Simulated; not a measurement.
# Br4Be, r2SCAN: a self-consistent calculation at fixed positions

Program: an electronic-structure code (development build), plane waves with its own PAW datasets. The cell is a crystal's, with a point defect. It was generated, and needn't be a real material.

## Input

Lengths are in Å, energies in eV and positions fractional. Keys for the starting density, mixing and convergence are left out.

```yaml
crystal:
  lattice:
    - [0.085355, 0.054941, 5.714156]
    - [5.740199, 0.001012, 0.085755]
    - [2.828368, 5.219863, -2.762634]
  atoms:
    - { symbol: Br, position: [0.113909, 0.085216, 0.247748] }
    - { symbol: Br, position: [0.872518, 0.903674, 0.75734] }
    - { symbol: Br, position: [0.408934, 0.331855, 0.769533] }
    - { symbol: Br, position: [0.600142, 0.683803, 0.233371] }
    - { symbol: Be, position: [0.251002, 0.004369, 0.011241] }
kpoints:
  mp_grid: { grid: [4, 4, 4], shift: [0.0, 0.0, 0.0] }
magnetization:
  spin_polarized: false
scf:
  occupations: { method: fermi_dirac, width: 0.0403 }
  lower_state_search: "off"
hamiltonian:
  pseudopotentials: { kind: paw }
  xc: r2scan
basis:
  ecutwfc: 500
```

## Result

- Free energy: -11266.0697 eV per cell, -2253.2139 eV per atom (its zero depends on the PAW datasets)
- Energy extrapolated to zero smearing: -11266.0310 eV per cell
- Valence electrons: 30
- k-points at the start of the run: 36
- Spin: not polarised

Electrons near each atom are the smooth valence density's integral over a sphere (radii in Å: Br 1.40, Be 1.31). The spheres may overlap, only waves up to 11 Å⁻¹ are summed, and the values aren't ionic charges.

| Atom | Electrons |
|---|---|
| Br 1 | 5.95 |
| Br 2 | 5.88 |
| Br 3 | 5.88 |
| Br 4 | 5.97 |
| Be 5 | 1.87 |

Long-wave Fourier components of the smooth valence density, as its integral over the cell times exp(-iG·r), in electrons:

| h k l | d, Å | Re | Im |
|---|---|---|---|
| 0 0 1 | 5.246 | 2.69 | -0.14 |
| 1 0 0 | 5.058 | -1.03 | -0.57 |
| 0 1 0 | 5.035 | 5.10 | 0.51 |
| 0 1 1 | 5.034 | 4.34 | -0.70 |
| 1 0 -1 | 4.976 | 0.63 | -0.56 |
| 1 1 0 | 4.110 | 0.87 | -0.60 |
| 1 -1 -1 | 3.989 | -1.31 | -0.84 |
| 1 1 1 | 3.257 | -12.7 | -0.39 |
| 1 1 -1 | 3.214 | 12.3 | -0.40 |
| 1 -1 0 | 3.196 | 11.6 | -0.36 |
| 1 -1 -2 | 3.155 | -11.8 | -0.97 |
| 1 0 1 | 3.009 | -1.21 | -0.60 |
| 0 1 -1 | 2.986 | -1.74 | 0.46 |
| 0 1 2 | 2.986 | -0.99 | -0.38 |

This state isn't known to be the ground state.
